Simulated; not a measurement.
# TbB6, PBE +U: a self-consistent calculation at fixed positions

Program: an electronic-structure code (development build), plane waves with its own PAW datasets. The cell is a known structure type with other elements put in, at an estimated volume. It was generated, and needn't be a real material.

## Input

Lengths are in Å, energies in eV and positions fractional. Keys for the starting density, mixing and convergence are left out.

```yaml
crystal:
  lattice:
    - [4.12214565, 0.0, 0.0]
    - [0.0, 4.12214565, 0.0]
    - [0.0, 0.0, 4.12214565]
  atoms:
    - { symbol: Tb, position: [0.5, 0.5, 0.5], spin: 1.47 }
    - { symbol: B, position: [0.0, 0.0, 0.2963], spin: 0.6 }
    - { symbol: B, position: [0.0, 0.0, 0.7037], spin: 0.6 }
    - { symbol: B, position: [0.2963, 0.0, 0.0], spin: 0.6 }
    - { symbol: B, position: [0.7037, 0.0, 0.0], spin: 0.6 }
    - { symbol: B, position: [0.0, 0.2963, 0.0], spin: 0.6 }
    - { symbol: B, position: [0.0, 0.7037, 0.0], spin: 0.6 }
kpoints:
  mp_grid: { grid: [5, 5, 5], shift: [0.5, 0.5, 0.5] }
magnetization:
  spin_polarized: true
scf:
  occupations: { method: fermi_dirac }
hamiltonian:
  pseudopotentials: { kind: paw }
  xc: pbe
  hubbard:
    projectors: atomic
    sites: [{ species: Tb, l: f, u: 5.6, j: 0.95 }]
basis:
  ecutwfc: 420
```

## Result

- Free energy: -10881.8594 eV per cell, -1554.5513 eV per atom (its zero depends on the PAW datasets)
- Valence electrons: 37
- Spin: collinear
- Total spin moment of the cell: about 5.6 μB

Electrons near each atom are the smooth valence density's integral over a sphere (radii in Å: Tb 1.40, B 1.15). The spheres may overlap, only waves up to 11 Å⁻¹ are summed, and the values aren't ionic charges. The spin moments are the program's own, from other spheres that don't overlap.

| Atom | Electrons | Spin moment, μB |
|---|---|---|
| Tb 1 | 16.68 | 5.58 |
| B 2 | 3.66 | 0.00 |
| B 3 | 3.66 | 0.00 |
| B 4 | 3.66 | 0.00 |
| B 5 | 3.66 | 0.00 |
| B 6 | 3.66 | 0.00 |
| B 7 | 3.66 | 0.00 |

Eigenvalues of the Hubbard occupation matrices (spin up; spin down):

- Tb 1 4f: 1.00 1.00 1.00 1.00 1.00 1.00 1.00; 0.00 0.00 0.01 0.01 0.01 0.43 0.99

Long-wave Fourier components of the smooth valence density, as its integral over the cell times exp(-iG·r), in electrons:

| h k l | d, Å | Re | Im |
|---|---|---|---|
| 0 0 1 | 4.122 | -7.09 | 0.00 |
| 0 1 0 | 4.122 | -7.09 | 0.00 |
| 1 0 0 | 4.122 | -7.09 | 0.00 |
| 0 1 1 | 2.915 | 12.5 | 0.00 |
| 0 1 -1 | 2.915 | 12.5 | 0.00 |
| 1 0 1 | 2.915 | 12.5 | 0.00 |
| 1 0 -1 | 2.915 | 12.5 | 0.00 |
| 1 1 0 | 2.915 | 12.5 | 0.00 |
| 1 -1 0 | 2.915 | 12.5 | 0.00 |
| 1 1 1 | 2.380 | -11.1 | 0.00 |
| 1 1 -1 | 2.380 | -11.1 | 0.00 |
| 1 -1 1 | 2.380 | -11.1 | 0.00 |
| 1 -1 -1 | 2.380 | -11.1 | 0.00 |
| 0 0 2 | 2.061 | 9.45 | 0.00 |

This state isn't known to be the ground state. An open f shell has many self-consistent states, and a run often ends in a higher one.
